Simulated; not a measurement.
# PdY, r2SCAN: a self-consistent calculation at fixed positions

Program: an electronic-structure code (development build), plane waves with its own PAW datasets. The cell is a known structure type with other elements put in, at an estimated volume. It was generated, and needn't be a real material.

## Input

Lengths are in Å, energies in eV and positions fractional. Keys for the starting density, mixing and convergence are left out.

```yaml
crystal:
  lattice:
    - [3.479064, 0.0, 0.0]
    - [0.0, 3.479064, 0.0]
    - [0.0, 0.0, 3.479064]
  atoms:
    - { symbol: Pd, position: [0.0, 0.0, 0.0] }
    - { symbol: "Y", position: [0.5, 0.5, 0.5] }
kpoints:
  mp_grid: { grid: [5, 5, 5], shift: [0.0, 0.0, 0.0] }
magnetization:
  spin_polarized: false
scf:
  occupations: { method: fermi_dirac }
  lower_state_search: "off"
hamiltonian:
  pseudopotentials: { kind: paw }
  xc: r2scan
basis:
  ecutwfc: 500
```

## Result

- Free energy: -10847.1947 eV per cell, -5423.5973 eV per atom (its zero depends on the PAW datasets)
- Energy extrapolated to zero smearing: -10847.1644 eV per cell
- Valence electrons: 29
- k-points at the start of the run: 10
- Spin: not polarised

Electrons near each atom are the smooth valence density's integral over a sphere (radii in Å: Pd 1.40, Y 1.40). The spheres may overlap, only waves up to 11 Å⁻¹ are summed, and the values aren't ionic charges.

| Atom | Electrons |
|---|---|
| Pd 1 | 17.38 |
| Y 2 | 8.89 |

Long-wave Fourier components of the smooth valence density, as the integral over the cell of the density times exp(-iG·r), in electrons:

| h k l | d, Å | Re | Im |
|---|---|---|---|
| 0 0 1 | 3.479 | 6.92 | 0.00 |
| 0 1 0 | 3.479 | 6.92 | 0.00 |
| 1 0 0 | 3.479 | 6.92 | 0.00 |
| 0 1 1 | 2.460 | 13.7 | 0.00 |
| 0 1 -1 | 2.460 | 13.7 | 0.00 |
| 1 0 1 | 2.460 | 13.7 | 0.00 |
| 1 0 -1 | 2.460 | 13.7 | 0.00 |
| 1 1 0 | 2.460 | 13.7 | 0.00 |
| 1 -1 0 | 2.460 | 13.7 | 0.00 |
| 1 1 1 | 2.009 | 4.43 | 0.00 |
| 1 1 -1 | 2.009 | 4.43 | 0.00 |
| 1 -1 1 | 2.009 | 4.43 | 0.00 |
| 1 -1 -1 | 2.009 | 4.43 | 0.00 |
| 0 0 2 | 1.740 | 7.82 | 0.00 |

This state isn't known to be the ground state.
